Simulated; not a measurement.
# BAgO2, PBE: a self-consistent calculation at fixed positions

Program: an electronic-structure code (development build), plane waves with its own PAW datasets. The cell is a known structure type with other elements put in, at an estimated volume. It was generated, and needn't be a real material.

## Input

Lengths are in Å, energies in eV and positions fractional. Keys for the starting density, mixing and convergence are left out.

```yaml
crystal:
  lattice:
    - [-1.74457, 3.052009, 2.561967]
    - [3.489141, 0.0, 0.0]
    - [1.74457, 3.052009, -2.561967]
  atoms:
    - { symbol: B, position: [0.4446, 0.4446, 0.5554] }
    - { symbol: Ag, position: [0.0, 0.0, 0.0] }
    - { symbol: O, position: [0.7448, 0.5747, 0.5954] }
    - { symbol: O, position: [0.4046, 0.5747, 0.2552] }
kpoints:
  mp_grid: { grid: [5, 6, 5], shift: [0.0, 0.0, 0.0] }
magnetization:
  spin_polarized: false
scf:
  occupations: { method: fermi_dirac }
  lower_state_search: "off"
hamiltonian:
  pseudopotentials: { kind: paw }
  xc: pbe
basis:
  ecutwfc: 420
```

## Result

- Free energy: -8878.8056 eV per cell, -2219.7014 eV per atom (its zero depends on the PAW datasets)
- Energy extrapolated to zero smearing: -8878.8014 eV per cell
- Valence electrons: 34
- k-points at the start of the run: 48
- Spin: not polarised

Electrons near each atom are the smooth valence density's integral over a sphere (radii in Å: B 1.15, Ag 1.40, O 0.95). The spheres may overlap, only waves up to 11 Å⁻¹ are summed, and the values aren't ionic charges.

| Atom | Electrons |
|---|---|
| B 1 | 5.69 |
| Ag 2 | 17.78 |
| O 3 | 5.88 |
| O 4 | 5.88 |

Long-wave Fourier components of the smooth valence density, as the integral over the cell of the density times exp(-iG·r), in electrons:

| h k l | d, Å | Re | Im |
|---|---|---|---|
| 0 0 1 | 3.925 | 8.70 | -1.63 |
| 1 0 0 | 3.925 | 8.70 | 1.63 |
| 1 0 1 | 3.052 | 9.03 | 0.00 |
| 0 1 1 | 3.029 | 18.3 | 0.00 |
| 1 -1 0 | 3.029 | 18.3 | 0.00 |
| 0 1 0 | 2.884 | 3.34 | 3.50 |
| 1 -1 -1 | 2.884 | 3.34 | 3.50 |
| 1 0 -1 | 2.562 | 16.6 | -5.98 |
| 0 1 2 | 2.096 | 11.5 | 1.76 |
| 1 1 1 | 2.096 | 11.5 | -1.76 |
| 1 -1 1 | 2.096 | 11.5 | 1.76 |
| 2 -1 0 | 2.096 | 11.5 | -1.76 |
| 0 0 2 | 1.962 | 6.81 | -2.68 |
| 2 0 0 | 1.962 | 6.81 | 2.68 |

This state isn't known to be the ground state.
